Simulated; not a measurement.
# Sm2Cd2, PBE: a self-consistent calculation at fixed positions

Program: an electronic-structure code (development build), plane waves with its own PAW datasets. The cell matches entry 1524195 of the Crystallography Open Database, at 1.042 times its volume per atom.

## Input

Lengths are in Å, energies in eV and positions fractional. Keys for the starting density, mixing and convergence are left out.

```yaml
crystal:
  lattice:
    - [3.85298959, 0.0, 0.0]
    - [0.0, 7.70597918, 0.0]
    - [0.0, 0.0, 3.85298959]
  atoms:
    - { symbol: Sm, position: [0.5, 0.25, 0.5], spin: 5.0 }
    - { symbol: Sm, position: [0.5, 0.75, 0.5], spin: 5.0 }
    - { symbol: Cd, position: [0.0, 0.0, 0.0], spin: 0.0 }
    - { symbol: Cd, position: [0.0, 0.5, 0.0], spin: 0.0 }
kpoints:
  mp_grid: { grid: [5, 3, 5], shift: [0.0, 0.5, 0.0] }
magnetization:
  spin_polarized: true
scf:
  occupations: { method: fermi_dirac }
hamiltonian:
  pseudopotentials: { kind: paw }
  xc: pbe
basis:
  ecutwfc: 420
```

## Result

- Free energy: -32999.5712 eV per cell, -8249.8928 eV per atom (its zero depends on the PAW datasets)
- Energy extrapolated to zero smearing: -32999.3345 eV per cell
- Valence electrons: 72
- k-points at the start of the run: 12
- Spin: collinear
- Total spin moment of the cell: about 12.1 μB

Electrons near each atom are the smooth valence density's integral over a sphere (radii in Å: Sm 1.40, Cd 1.40). The spheres may overlap, only waves up to 11 Å⁻¹ are summed, and the values aren't ionic charges. The spin moments are the program's own, from other spheres that don't overlap.

| Atom | Electrons | Spin moment, μB |
|---|---|---|
| Sm 1 | 13.73 | 5.75 |
| Sm 2 | 13.73 | 5.75 |
| Cd 3 | 18.78 | 0.04 |
| Cd 4 | 18.78 | 0.04 |

Long-wave Fourier components of the smooth valence density, as its integral over the cell times exp(-iG·r), in electrons:

| h k l | d, Å | Re | Im |
|---|---|---|---|
| 0 0 1 | 3.853 | 9.72 | 0.00 |
| 0 2 0 | 3.853 | 9.72 | 0.00 |
| 1 0 0 | 3.853 | 9.72 | 0.00 |
| 0 2 1 | 2.724 | 40.9 | 0.00 |
| 0 2 -1 | 2.724 | 40.9 | 0.00 |
| 1 0 1 | 2.724 | 40.9 | 0.00 |
| 1 0 -1 | 2.724 | 40.9 | 0.00 |
| 1 2 0 | 2.724 | 40.9 | 0.00 |
| 1 -2 0 | 2.724 | 40.9 | 0.00 |
| 1 2 1 | 2.224 | 8.21 | 0.00 |
| 1 2 -1 | 2.224 | 8.21 | 0.00 |
| 1 -2 1 | 2.224 | 8.21 | 0.00 |
| 1 -2 -1 | 2.224 | 8.21 | 0.00 |
| 0 0 2 | 1.927 | 27.3 | 0.00 |

This state isn't known to be the ground state. An open f shell has many self-consistent states, and a run often ends in a higher one.
